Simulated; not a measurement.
# Ir4Sb4Mn4, PBE: a self-consistent calculation at fixed positions

Program: an electronic-structure code (development build), plane waves with its own PAW datasets. The cell is a crystal's, with a point defect. It was generated, and needn't be a real material.

## Input

Lengths are in Å, energies in eV and positions fractional. Keys for the starting density, mixing and convergence are left out.

```yaml
crystal:
  lattice:
    - [-6.208966, 0.071104, -0.011278]
    - [0.011278, 0.001955, 6.1047]
    - [3.039018, 6.117701, 3.059944]
  atoms:
    - { symbol: Ir, position: [0.850928, 0.133662, 0.249592] }
    - { symbol: Ir, position: [0.347681, 0.671901, 0.251705] }
    - { symbol: Ir, position: [0.556009, 0.856773, 0.721514] }
    - { symbol: Ir, position: [0.121469, 0.327505, 0.782166] }
    - { symbol: Sb, position: [0.01357, 0.971948, 0.955545] }
    - { symbol: Mn, position: [0.440399, 0.520194, 0.940753] }
    - { symbol: Mn, position: [0.745703, 0.723435, 0.52478] }
    - { symbol: Mn, position: [0.149648, 0.294121, 0.417409] }
    - { symbol: Sb, position: [0.777131, 0.189869, 0.530778] }
    - { symbol: Mn, position: [0.269086, 0.731859, 0.492254] }
    - { symbol: Sb, position: [0.029016, 0.538987, 0.010889] }
    - { symbol: Sb, position: [0.457113, 0.988029, 0.99229] }
kpoints:
  mp_grid: { grid: [3, 4, 3], shift: [0.0, 0.5, 0.5] }
magnetization:
  spin_polarized: false
scf:
  occupations: { method: fermi_dirac }
  lower_state_search: "off"
hamiltonian:
  pseudopotentials: { kind: paw }
  xc: pbe
basis:
  ecutwfc: 420
```

## Result

- Free energy: -89261.9111 eV per cell, -7438.4926 eV per atom (its zero depends on the PAW datasets)
- Energy extrapolated to zero smearing: -89261.5367 eV per cell
- Valence electrons: 188
- k-points at the start of the run: 18
- Spin: not polarised

Electrons near each atom are the smooth valence density's integral over a sphere (radii in Å: Ir 1.40, Sb 1.40, Mn 1.40). The spheres may overlap, only waves up to 11 Å⁻¹ are summed, and the values aren't ionic charges.

| Atom | Electrons |
|---|---|
| Ir 1 | 16.03 |
| Ir 2 | 16.57 |
| Ir 3 | 16.13 |
| Ir 4 | 16.48 |
| Sb 5 | 13.94 |
| Mn 6 | 14.52 |
| Mn 7 | 14.29 |
| Mn 8 | 14.61 |
| Sb 9 | 13.39 |
| Mn 10 | 14.77 |
| Sb 11 | 13.46 |
| Sb 12 | 13.53 |

Long-wave Fourier components of the smooth valence density, as the integral over the cell of the density times exp(-iG·r), in electrons:

| h k l | d, Å | Re | Im |
|---|---|---|---|
| 0 0 1 | 6.151 | -0.48 | 4.86 |
| 1 0 0 | 5.594 | 5.41 | -15.1 |
| 1 0 -1 | 5.492 | 1.89 | -7.16 |
| 0 1 1 | 5.470 | -3.83 | 0.96 |
| 0 1 0 | 5.467 | 1.70 | 10.2 |
| 1 -1 -1 | 4.361 | -0.17 | -27.4 |
| 1 1 0 | 4.345 | 4.36 | -10.8 |
| 1 -1 0 | 3.584 | -9.62 | 59.5 |
| 1 1 1 | 3.577 | 6.43 | -23.2 |
| 1 -1 -2 | 3.531 | 8.72 | -51.3 |
| 1 1 -1 | 3.521 | -6.14 | 39.2 |
| 1 0 1 | 3.458 | -5.51 | -20.7 |
| 0 1 2 | 3.405 | 8.59 | 4.27 |
| 0 1 -1 | 3.403 | 2.11 | -2.53 |

This state isn't known to be the ground state. Spin polarisation was switched off, and a magnetic state may lie much lower.
